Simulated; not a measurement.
# Ca2Ti2N4, PBE +U: a self-consistent calculation at fixed positions

Program: an electronic-structure code (development build), plane waves with its own PAW datasets. The cell matches entry 4002732 of the Crystallography Open Database, at 0.970 times its volume per atom.

## Input

Lengths are in Å, energies in eV and positions fractional. Keys for the starting density, mixing and convergence are left out.

```yaml
crystal:
  lattice:
    - [3.897119, 0.0, 0.0]
    - [0.0, 3.576954, 0.0]
    - [0.0, 0.0, 7.466648]
  atoms:
    - { symbol: Ca, position: [0.25, 0.75, 0.849] }
    - { symbol: Ca, position: [0.75, 0.25, 0.151] }
    - { symbol: Ti, position: [0.25, 0.75, 0.414] }
    - { symbol: Ti, position: [0.75, 0.25, 0.586] }
    - { symbol: "N", position: [0.25, 0.25, 0.5255] }
    - { symbol: "N", position: [0.75, 0.75, 0.4745] }
    - { symbol: "N", position: [0.25, 0.75, 0.1632] }
    - { symbol: "N", position: [0.75, 0.25, 0.8368] }
kpoints:
  mp_grid: { grid: [5, 5, 3], shift: [0.5, 0.5, 0.5] }
magnetization:
  spin_polarized: true
scf:
  occupations: { method: fermi_dirac }
hamiltonian:
  pseudopotentials: { kind: paw }
  xc: pbe
  hubbard:
    projectors: all-electron-ortho-atomic
    sites:
      - { species: Ti, l: d, u_eff: 4.22 }
      - { species: "N", l: p, u_eff: 0.0 }
    v: [{ species: [Ti, "N"], l: [d, p], v: 0.32, r_cut: 2.247 }]
basis:
  ecutwfc: 420
```

## Result

- Free energy: -10172.9763 eV per cell, -1271.6220 eV per atom (its zero depends on the PAW datasets)
- Energy extrapolated to zero smearing: -10172.9762 eV per cell
- Valence electrons: 64
- k-points at the start of the run: 18
- Spin: collinear, with every site's spin moment under 0.01 μB

Electrons near each atom are the smooth valence density's integral over a sphere (radii in Å: Ca 1.40, Ti 1.40, N 1.02). The spheres may overlap, only waves up to 11 Å⁻¹ are summed, and the values aren't ionic charges.

| Atom | Electrons |
|---|---|
| Ca 1 | 8.55 |
| Ca 2 | 8.55 |
| Ti 3 | 12.11 |
| Ti 4 | 12.11 |
| N 5 | 5.13 |
| N 6 | 5.13 |
| N 7 | 4.85 |
| N 8 | 4.85 |

Long-wave Fourier components of the smooth valence density, as its integral over the cell times exp(-iG·r), in electrons:

| h k l | d, Å | Re | Im |
|---|---|---|---|
| 0 0 1 | 7.467 | -12.6 | 0.00 |
| 0 0 2 | 3.733 | 7.51 | 0.00 |
| 1 0 1 | 3.455 | -3.52 | 0.00 |
| 1 0 -1 | 3.455 | 3.52 | 0.00 |
| 0 1 1 | 3.226 | 5.77 | 0.00 |
| 0 1 -1 | 3.226 | -5.77 | 0.00 |
| 1 0 2 | 2.696 | 13.7 | 0.00 |
| 1 0 -2 | 2.696 | -13.7 | 0.00 |
| 1 1 0 | 2.635 | 22.9 | 0.00 |
| 1 -1 0 | 2.635 | -22.9 | 0.00 |
| 0 1 2 | 2.583 | -17.2 | 0.00 |
| 0 1 -2 | 2.583 | 17.2 | 0.00 |
| 0 0 3 | 2.489 | -19.7 | 0.00 |
| 1 1 1 | 2.485 | 3.83 | 0.00 |

This state isn't known to be the ground state.
